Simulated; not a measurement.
# Tl2Ga2Zn4, r2SCAN: a self-consistent calculation at fixed positions

Program: an electronic-structure code (development build), plane waves with its own PAW datasets. The cell is a known structure type with other elements put in, then strained and with its atoms displaced. It was generated, and needn't be a real material.

## Input

Lengths are in Å, energies in eV and positions fractional. Keys for the starting density, mixing and convergence are left out.

```yaml
crystal:
  lattice:
    - [0.159233, 0.171746, 5.947621]
    - [3.898393, -3.476414, 2.965959]
    - [3.765376, 3.502629, -2.76613]
  atoms:
    - { symbol: Tl, position: [0.206673, 0.064717, 0.024152] }
    - { symbol: Tl, position: [0.793602, 0.922757, 0.972304] }
    - { symbol: Ga, position: [0.738672, 0.512206, 0.515275] }
    - { symbol: Ga, position: [0.264376, 0.476209, 0.470516] }
    - { symbol: Zn, position: [0.686491, 0.499405, 0.853547] }
    - { symbol: Zn, position: [0.215861, 0.148839, 0.528372] }
    - { symbol: Zn, position: [0.337055, 0.518235, 0.201541] }
    - { symbol: Zn, position: [0.832856, 0.796379, 0.45733] }
kpoints:
  mp_grid: { grid: [4, 4, 4], shift: [0.0, 0.5, 0.5] }
magnetization:
  spin_polarized: false
scf:
  occupations: { method: fermi_dirac }
  lower_state_search: "off"
hamiltonian:
  pseudopotentials: { kind: paw }
  xc: r2scan
basis:
  ecutwfc: 500
```

## Result

- Free energy: -43793.8928 eV per cell, -5474.2366 eV per atom (its zero depends on the PAW datasets)
- Energy extrapolated to zero smearing: -43793.8415 eV per cell
- Valence electrons: 100
- k-points at the start of the run: 32
- Spin: not polarised

Electrons near each atom are the smooth valence density's integral over a sphere (radii in Å: Tl 1.40, Ga 1.40, Zn 1.40). The spheres may overlap, only waves up to 11 Å⁻¹ are summed, and the values aren't ionic charges.

| Atom | Electrons |
|---|---|
| Tl 1 | 11.35 |
| Tl 2 | 11.36 |
| Ga 3 | 12.54 |
| Ga 4 | 12.87 |
| Zn 5 | 11.39 |
| Zn 6 | 11.28 |
| Zn 7 | 11.86 |
| Zn 8 | 11.42 |

Long-wave Fourier components of the smooth valence density, as its integral over the cell times exp(-iG·r), in electrons:

| h k l | d, Å | Re | Im |
|---|---|---|---|
| 0 0 1 | 5.234 | -13.0 | -3.34 |
| 0 1 0 | 5.210 | -15.6 | 2.66 |
| 1 1 0 | 4.814 | -7.65 | -1.75 |
| 1 0 0 | 4.702 | 1.51 | -0.42 |
| 1 0 -1 | 4.575 | 13.6 | 3.01 |
| 1 1 -1 | 4.438 | -3.30 | -0.69 |
| 0 1 1 | 3.828 | 22.0 | 3.09 |
| 0 1 -1 | 3.571 | 14.7 | -2.31 |
| 1 1 1 | 3.036 | 28.7 | -4.19 |
| 2 1 -1 | 2.967 | 1.80 | -3.31 |
| 1 2 0 | 2.952 | -30.1 | -1.79 |
| 1 0 1 | 2.940 | -18.2 | 4.35 |
| 1 -1 -1 | 2.905 | -21.2 | 4.36 |
| 1 -1 0 | 2.875 | 34.2 | -5.89 |

This state isn't known to be the ground state.
